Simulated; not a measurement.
# Mn2P2Li2, PBE: a self-consistent calculation at fixed positions

Program: an electronic-structure code (development build), plane waves with its own PAW datasets. The cell matches entry 1534138 of the Crystallography Open Database, at 1.037 times its volume per atom.

## Input

Lengths are in Å, energies in eV and positions fractional. Keys for the starting density, mixing and convergence are left out.

```yaml
crystal:
  lattice:
    - [4.183557, 0.0, 0.0]
    - [0.0, 4.183557, 0.0]
    - [0.0, 0.0, 6.029869]
  atoms:
    - { symbol: Mn, position: [0.0, 0.0, 0.0] }
    - { symbol: Mn, position: [0.5, 0.5, 0.0] }
    - { symbol: P, position: [0.0, 0.5, 0.7638] }
    - { symbol: P, position: [0.5, 0.0, 0.2362] }
    - { symbol: Li, position: [0.0, 0.0, 0.5] }
    - { symbol: Li, position: [0.5, 0.5, 0.5] }
kpoints:
  mp_grid: { grid: [4, 4, 3], shift: [0.0, 0.0, 0.0] }
magnetization:
  spin_polarized: false
scf:
  occupations: { method: fermi_dirac }
  lower_state_search: "off"
hamiltonian:
  pseudopotentials: { kind: paw }
  xc: pbe
basis:
  ecutwfc: 420
```

## Result

- Free energy: -9719.1804 eV per cell, -1619.8634 eV per atom (its zero depends on the PAW datasets)
- Energy extrapolated to zero smearing: -9719.0330 eV per cell
- Valence electrons: 46
- k-points at the start of the run: 12
- Spin: not polarised

Electrons near each atom are the smooth valence density's integral over a sphere (radii in Å: Mn 1.40, P 1.39, Li 1.40). The spheres may overlap, only waves up to 11 Å⁻¹ are summed, and the values aren't ionic charges.

| Atom | Electrons |
|---|---|
| Mn 1 | 14.26 |
| Mn 2 | 14.26 |
| P 3 | 4.53 |
| P 4 | 4.53 |
| Li 5 | 2.69 |
| Li 6 | 2.69 |

Long-wave Fourier components of the smooth valence density, as its integral over the cell times exp(-iG·r), in electrons:

| h k l | d, Å | Re | Im |
|---|---|---|---|
| 0 0 1 | 6.030 | 22.7 | 0.00 |
| 0 1 1 | 3.437 | 0.00 | -4.58 |
| 0 1 -1 | 3.437 | 0.00 | 4.58 |
| 1 0 1 | 3.437 | 0.00 | 4.58 |
| 1 0 -1 | 3.437 | 0.00 | -4.58 |
| 0 0 2 | 3.015 | 20.8 | 0.00 |
| 1 1 0 | 2.958 | 20.7 | 0.00 |
| 1 -1 0 | 2.958 | 20.7 | 0.00 |
| 1 1 1 | 2.656 | 15.5 | 0.00 |
| 1 1 -1 | 2.656 | 15.5 | 0.00 |
| 1 -1 1 | 2.656 | 15.5 | 0.00 |
| 1 -1 -1 | 2.656 | 15.5 | 0.00 |
| 0 1 2 | 2.446 | 0.00 | -0.31 |
| 0 1 -2 | 2.446 | 0.00 | 0.31 |

This state isn't known to be the ground state.
